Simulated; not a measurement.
# Zn2Ni4O8, PBE: a self-consistent calculation at fixed positions

Program: an electronic-structure code (development build), plane waves with its own PAW datasets. The cell is a known structure type with other elements put in, at an estimated volume. It was generated, and needn't be a real material.

## Input

Lengths are in Å, energies in eV and positions fractional. Keys for the starting density, mixing and convergence are left out.

```yaml
crystal:
  lattice:
    - [0.0, 3.9364828, 3.9364828]
    - [3.9364828, 0.0, 3.9364828]
    - [3.9364828, 3.9364828, 0.0]
  atoms:
    - { symbol: Zn, position: [0.125, 0.125, 0.125] }
    - { symbol: Zn, position: [0.875, 0.875, 0.875] }
    - { symbol: Ni, position: [0.5, 0.5, 0.5], spin: 2.0 }
    - { symbol: Ni, position: [0.0, 0.5, 0.5], spin: -2.0 }
    - { symbol: Ni, position: [0.5, 0.5, 0.0], spin: 2.0 }
    - { symbol: Ni, position: [0.5, 0.0, 0.5], spin: -2.0 }
    - { symbol: O, position: [0.2639, 0.2639, 0.2639] }
    - { symbol: O, position: [0.2917, 0.7361, 0.7361] }
    - { symbol: O, position: [0.2639, 0.2639, 0.7083] }
    - { symbol: O, position: [0.7361, 0.2917, 0.7361] }
    - { symbol: O, position: [0.7083, 0.2639, 0.2639] }
    - { symbol: O, position: [0.7361, 0.7361, 0.7361] }
    - { symbol: O, position: [0.2639, 0.7083, 0.2639] }
    - { symbol: O, position: [0.7361, 0.7361, 0.2917] }
kpoints:
  mp_grid: { grid: [4, 4, 4], shift: [0.0, 0.0, 0.0] }
magnetization:
  spin_polarized: true
scf:
  occupations: { method: fermi_dirac, width: 0.0399 }
hamiltonian:
  pseudopotentials: { kind: paw }
  xc: pbe
basis:
  ecutwfc: 420
```

## Result

- Free energy: -34528.1935 eV per cell, -2466.2995 eV per atom (its zero depends on the PAW datasets)
- Energy extrapolated to zero smearing: -34528.1691 eV per cell
- Valence electrons: 144
- k-points at the start of the run: 18
- Spin: collinear
- Total spin moment of the cell: about 4.0 μB

Electrons near each atom are the smooth valence density's integral over a sphere (radii in Å: Zn 1.40, Ni 1.38, O 0.95). The spheres may overlap, only waves up to 11 Å⁻¹ are summed, and the values aren't ionic charges. The spin moments are the program's own, from other spheres that don't overlap.

| Atom | Electrons | Spin moment, μB |
|---|---|---|
| Zn 1 | 12.32 | 0.02 |
| Zn 2 | 12.32 | 0.02 |
| Ni 3 | 19.34 | 0.75 |
| Ni 4 | 19.34 | 0.75 |
| Ni 5 | 19.34 | 0.75 |
| Ni 6 | 19.34 | 0.75 |
| O 7 | 5.80 | 0.09 |
| O 8 | 5.80 | 0.09 |
| O 9 | 5.80 | 0.09 |
| O 10 | 5.80 | 0.09 |
| O 11 | 5.80 | 0.09 |
| O 12 | 5.80 | 0.09 |
| O 13 | 5.80 | 0.09 |
| O 14 | 5.80 | 0.09 |

Long-wave Fourier components of the smooth valence density, as its integral over the cell times exp(-iG·r), in electrons:

| h k l | d, Å | Re | Im |
|---|---|---|---|
| 0 1 0 | 4.545 | -22.6 | 0.00 |
| 1 0 0 | 4.545 | -22.6 | 0.00 |
| 0 0 1 | 4.545 | -22.6 | 0.00 |
| 1 1 1 | 4.545 | 22.6 | 0.00 |
| 1 2 1 | 2.784 | -17.1 | 0.00 |
| 1 -1 0 | 2.784 | 17.1 | 0.00 |
| 2 1 1 | 2.784 | -17.1 | 0.00 |
| 0 1 -1 | 2.784 | 17.1 | 0.00 |
| 1 0 -1 | 2.784 | 17.1 | 0.00 |
| 1 1 2 | 2.784 | -17.1 | 0.00 |
| 0 2 1 | 2.374 | -32.7 | 0.00 |
| 1 -1 1 | 2.374 | 32.7 | 0.00 |
| 1 -1 -1 | 2.374 | 32.7 | 0.00 |
| 2 0 1 | 2.374 | -32.7 | 0.00 |

This state isn't known to be the ground state.
